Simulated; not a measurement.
# Pb2Ag2Cl2Br2, r2SCAN: a self-consistent calculation at fixed positions

Program: an electronic-structure code (development build), plane waves with its own PAW datasets. The cell is a known structure type with other elements put in, at an estimated volume. It was generated, and needn't be a real material.

## Input

Lengths are in Å, energies in eV and positions fractional. Keys for the starting density, mixing and convergence are left out.

```yaml
crystal:
  lattice:
    - [4.194494, 0.0, 0.0]
    - [0.0, 4.194494, 0.0]
    - [0.0, 0.0, 11.663663]
  atoms:
    - { symbol: Pb, position: [0.25, 0.25, 0.8912] }
    - { symbol: Pb, position: [0.75, 0.75, 0.1088] }
    - { symbol: Ag, position: [0.25, 0.25, 0.3447] }
    - { symbol: Ag, position: [0.75, 0.75, 0.6553] }
    - { symbol: Cl, position: [0.25, 0.25, 0.596] }
    - { symbol: Cl, position: [0.75, 0.75, 0.404] }
    - { symbol: Br, position: [0.75, 0.25, 0.0] }
    - { symbol: Br, position: [0.25, 0.75, 0.0] }
kpoints:
  mp_grid: { grid: [4, 4, 2], shift: [0.0, 0.0, 0.5] }
magnetization:
  spin_polarized: false
scf:
  occupations: { method: gaussian, width: 0.0268 }
  lower_state_search: "off"
hamiltonian:
  pseudopotentials: { kind: paw }
  xc: r2scan
basis:
  ecutwfc: 500
```

## Result

- Free energy: -46794.8057 eV per cell, -5849.3507 eV per atom (its zero depends on the PAW datasets)
- Energy extrapolated to zero smearing: -46794.8030 eV per cell
- Valence electrons: 94
- k-points at the start of the run: 6
- Spin: not polarised

Electrons near each atom are the smooth valence density's integral over a sphere (radii in Å: Pb 1.40, Ag 1.40, Cl 1.28, Br 1.40). The spheres may overlap, only waves up to 11 Å⁻¹ are summed, and the values aren't ionic charges.

| Atom | Electrons |
|---|---|
| Pb 1 | 12.46 |
| Pb 2 | 12.46 |
| Ag 3 | 17.72 |
| Ag 4 | 17.72 |
| Cl 5 | 6.13 |
| Cl 6 | 6.13 |
| Br 7 | 6.85 |
| Br 8 | 6.85 |

Long-wave Fourier components of the smooth valence density, as its integral over the cell times exp(-iG·r), in electrons:

| h k l | d, Å | Re | Im |
|---|---|---|---|
| 0 0 1 | 11.664 | 1.86 | 0.00 |
| 0 0 2 | 5.832 | 7.22 | 0.00 |
| 0 1 1 | 3.947 | -7.15 | 0.00 |
| 0 1 -1 | 3.947 | 7.15 | 0.00 |
| 1 0 1 | 3.947 | -7.15 | 0.00 |
| 1 0 -1 | 3.947 | 7.15 | 0.00 |
| 0 0 3 | 3.888 | 30.6 | 0.00 |
| 0 1 2 | 3.405 | 34.2 | 0.00 |
| 0 1 -2 | 3.405 | -34.2 | 0.00 |
| 1 0 2 | 3.405 | 34.2 | 0.00 |
| 1 0 -2 | 3.405 | -34.2 | 0.00 |
| 1 1 0 | 2.966 | -41.3 | 0.00 |
| 1 -1 0 | 2.966 | 41.3 | 0.00 |
| 0 0 4 | 2.916 | -30.6 | 0.00 |

This state isn't known to be the ground state.
